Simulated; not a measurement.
# O6Na2H6, PBE: a self-consistent calculation at fixed positions

Program: an electronic-structure code (development build), plane waves with its own PAW datasets. The cell is a crystal's, with a point defect. It was generated, and needn't be a real material.

## Input

Lengths are in Å, energies in eV and positions fractional. Keys for the starting density, mixing and convergence are left out.

```yaml
crystal:
  lattice:
    - [2.971948, 1.668878, 4.708261]
    - [-3.013115, 1.690554, 4.726418]
    - [-0.001812, -3.548905, 4.78666]
  atoms:
    - { symbol: O, position: [0.587577, 0.866065, 0.299924] }
    - { symbol: O, position: [0.290496, 0.581826, 0.873233] }
    - { symbol: O, position: [0.874881, 0.292438, 0.579353] }
    - { symbol: O, position: [0.405093, 0.146313, 0.704412] }
    - { symbol: O, position: [0.708663, 0.415054, 0.132008] }
    - { symbol: O, position: [0.131268, 0.723512, 0.410673] }
    - { symbol: Na, position: [0.833896, 0.834683, 0.82918] }
    - { symbol: Na, position: [0.166658, 0.170919, 0.166405] }
    - { symbol: H, position: [0.636353, 0.943313, 0.358761] }
    - { symbol: H, position: [0.367048, 0.638915, 0.949307] }
    - { symbol: H, position: [0.945606, 0.362252, 0.649732] }
    - { symbol: H, position: [0.355206, 0.055589, 0.634217] }
    - { symbol: H, position: [0.638159, 0.358322, 0.059232] }
    - { symbol: H, position: [0.060253, 0.636771, 0.359918] }
kpoints:
  mp_grid: { grid: [4, 4, 4], shift: [0.0, 0.5, 0.5] }
magnetization:
  spin_polarized: true
scf:
  occupations: { method: fermi_dirac }
hamiltonian:
  pseudopotentials: { kind: paw }
  xc: pbe
total_charge: -1
basis:
  ecutwfc: 420
```

## Result

- Free energy: -6464.8534 eV per cell, -461.7752 eV per atom (its zero depends on the PAW datasets)
- Energy extrapolated to zero smearing: -6464.7417 eV per cell
- Valence electrons: 61
- k-points at the start of the run: 32
- Spin: collinear
- Total spin moment of the cell: about 3.0 μB

Electrons near each atom are the smooth valence density's integral over a sphere (radii in Å: O 0.95, Na 1.40, H 0.66). The spheres may overlap, only waves up to 11 Å⁻¹ are summed, and the values aren't ionic charges. The spin moments are the program's own, from other spheres that don't overlap.

| Atom | Electrons | Spin moment, μB |
|---|---|---|
| O 1 | 5.76 | 0.13 |
| O 2 | 5.65 | 0.18 |
| O 3 | 5.64 | 0.18 |
| O 4 | 5.62 | 0.19 |
| O 5 | 5.70 | 0.15 |
| O 6 | 5.65 | 0.19 |
| Na 7 | 8.34 | 0.00 |
| Na 8 | 8.37 | 0.00 |
| H 9 | 1.33 | 0.00 |
| H 10 | 1.00 | 0.00 |
| H 11 | 0.99 | 0.00 |
| H 12 | 0.97 | 0.00 |
| H 13 | 1.12 | 0.00 |
| H 14 | 1.01 | 0.00 |

Long-wave Fourier components of the smooth valence density, as its integral over the cell times exp(-iG·r), in electrons:

| h k l | d, Å | Re | Im |
|---|---|---|---|
| 0 0 1 | 4.949 | 1.91 | -0.34 |
| 0 1 0 | 4.880 | 2.19 | -0.37 |
| 1 0 0 | 4.836 | 2.78 | -0.40 |
| 1 1 1 | 4.739 | -12.6 | 0.10 |
| 0 1 1 | 4.223 | -5.12 | -0.39 |
| 1 0 1 | 4.218 | -4.28 | -0.05 |
| 1 1 0 | 4.159 | -4.53 | -0.07 |
| 0 1 -1 | 3.021 | -1.31 | -0.05 |
| 1 0 -1 | 3.002 | -0.45 | -0.39 |
| 1 -1 0 | 2.992 | 0.87 | -0.03 |
| 1 1 2 | 2.976 | -8.85 | -0.29 |
| 1 2 1 | 2.925 | -9.06 | -0.07 |
| 2 1 1 | 2.905 | -9.64 | 0.32 |
| 1 0 2 | 2.571 | 5.57 | -0.33 |

This state isn't known to be the ground state.
